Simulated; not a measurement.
# As2K4Be, a composed functional: a self-consistent calculation at fixed positions

Program: an electronic-structure code (development build), plane waves with its own PAW datasets. The cell is a known structure type with other elements put in, at an estimated volume. It was generated, and needn't be a real material.

## Input

Lengths are in Å, energies in eV and positions fractional. Keys for the starting density, mixing and convergence are left out.

```yaml
crystal:
  lattice:
    - [5.641677, 0.0, 0.0]
    - [-2.820838, 4.885835, 0.0]
    - [0.0, -3.25722, 8.4578]
  atoms:
    - { symbol: As, position: [0.07885, 0.1577, 0.23655] }
    - { symbol: As, position: [0.92115, 0.8423, 0.76345] }
    - { symbol: K, position: [0.37662, 0.75324, 0.12986] }
    - { symbol: K, position: [0.62338, 0.24676, 0.87014] }
    - { symbol: K, position: [0.20862, 0.41724, 0.62586] }
    - { symbol: K, position: [0.79138, 0.58276, 0.37414] }
    - { symbol: Be, position: [0.0, 0.0, 0.0] }
kpoints:
  mp_grid: { grid: [4, 4, 2], shift: [0.0, 0.0, 0.0] }
magnetization:
  spin_polarized: false
scf:
  occupations: { method: fermi_dirac, width: 0.0754 }
  lower_state_search: "off"
hamiltonian:
  pseudopotentials: { kind: paw }
  xc: { exchange: r2scan, correlation: pbe }
basis:
  ecutwfc: 500
```

## Result

- Free energy: -15995.8185 eV per cell, -2285.1169 eV per atom (its zero depends on the PAW datasets)
- Energy extrapolated to zero smearing: -15995.8185 eV per cell
- Valence electrons: 68
- k-points at the start of the run: 14
- Spin: not polarised

Electrons near each atom are the smooth valence density's integral over a sphere (radii in Å: As 1.40, K 1.40, Be 1.31). The spheres may overlap, only waves up to 11 Å⁻¹ are summed, and the values aren't ionic charges.

| Atom | Electrons |
|---|---|
| As 1 | 14.19 |
| As 2 | 14.19 |
| K 3 | 7.84 |
| K 4 | 7.84 |
| K 5 | 7.84 |
| K 6 | 7.84 |
| Be 7 | 2.27 |

Long-wave Fourier components of the smooth valence density, as its integral over the cell times exp(-iG·r), in electrons:

| h k l | d, Å | Re | Im |
|---|---|---|---|
| 0 0 1 | 8.458 | 3.87 | 0.00 |
| 1 0 0 | 4.798 | 17.8 | 0.00 |
| 1 -1 0 | 4.798 | 17.8 | 0.00 |
| 0 1 -1 | 4.798 | 17.8 | 0.00 |
| 1 0 -1 | 4.559 | 3.74 | 0.00 |
| 1 -1 1 | 4.559 | 3.74 | 0.00 |
| 0 1 0 | 4.559 | 3.74 | 0.00 |
| 0 0 2 | 4.229 | -24.4 | 0.00 |
| 0 1 -2 | 3.871 | -14.6 | 0.00 |
| 1 0 1 | 3.871 | -14.6 | 0.00 |
| 1 -1 -1 | 3.871 | -14.6 | 0.00 |
| 0 1 1 | 3.520 | 2.73 | 0.00 |
| 1 0 -2 | 3.520 | 2.73 | 0.00 |
| 1 -1 2 | 3.520 | 2.73 | 0.00 |

This state isn't known to be the ground state.
